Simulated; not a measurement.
# Dy2H4, PBE: a self-consistent calculation at fixed positions

Program: an electronic-structure code (development build), plane waves with its own PAW datasets. The cell is strained, with displaced atoms. It was generated, and needn't be a real material.

## Input

Lengths are in Å, energies in eV and positions fractional. Keys for the starting density, mixing and convergence are left out.

```yaml
crystal:
  lattice:
    - [-2.875964, 5.278328, 2.764975]
    - [2.488535, -0.087871, 2.553288]
    - [2.522159, 2.523009, -0.121495]
  atoms:
    - { symbol: Dy, position: [0.060857, 0.953891, 0.998549] }
    - { symbol: Dy, position: [0.490904, 0.435403, 0.066424] }
    - { symbol: H, position: [0.13612, 0.388035, 0.236428] }
    - { symbol: H, position: [0.672666, 0.816127, 0.246257] }
    - { symbol: H, position: [0.370582, 0.031103, 0.802705] }
    - { symbol: H, position: [0.879422, 0.710209, 0.660207] }
kpoints:
  mp_grid: { grid: [3, 6, 6], shift: [0.0, 0.5, 0.5] }
magnetization:
  spin_polarized: false
scf:
  occupations: { method: fermi_dirac }
  lower_state_search: "off"
hamiltonian:
  pseudopotentials: { kind: paw }
  xc: pbe
basis:
  ecutwfc: 420
```

## Result

- Free energy: -21269.7704 eV per cell, -3544.9617 eV per atom (its zero depends on the PAW datasets)
- Energy extrapolated to zero smearing: -21269.0426 eV per cell
- Valence electrons: 44
- k-points at the start of the run: 54
- Spin: not polarised

Electrons near each atom are the smooth valence density's integral over a sphere (radii in Å: Dy 1.40, H 0.66). The spheres may overlap, only waves up to 11 Å⁻¹ are summed, and the values aren't ionic charges.

| Atom | Electrons |
|---|---|
| Dy 1 | 18.03 |
| Dy 2 | 17.92 |
| H 3 | 0.74 |
| H 4 | 0.65 |
| H 5 | 0.74 |
| H 6 | 0.66 |

Long-wave Fourier components of the smooth valence density, as the integral over the cell of the density times exp(-iG·r), in electrons:

| h k l | d, Å | Re | Im |
|---|---|---|---|
| 1 0 0 | 6.343 | -1.01 | -7.54 |
| 2 0 0 | 3.171 | 22.0 | -7.44 |
| 0 1 0 | 3.145 | 0.81 | -0.53 |
| 1 0 1 | 3.120 | -0.35 | -0.81 |
| 0 0 1 | 3.054 | 24.5 | -5.22 |
| 0 1 1 | 3.013 | -0.54 | 4.21 |
| 1 -1 0 | 3.008 | 22.3 | -12.2 |
| 1 1 1 | 2.873 | 24.7 | -0.43 |
| 1 1 0 | 2.659 | 19.3 | 4.14 |
| 2 0 1 | 2.599 | 16.5 | -10.9 |
| 1 -1 -1 | 2.591 | 17.5 | -5.67 |
| 1 0 -1 | 2.490 | -0.18 | -9.50 |
| 2 -1 0 | 2.428 | -4.66 | -5.26 |
| 2 1 1 | 2.345 | -1.22 | -5.87 |

This state isn't known to be the ground state. Spin polarisation was switched off, and a magnetic state may lie much lower.
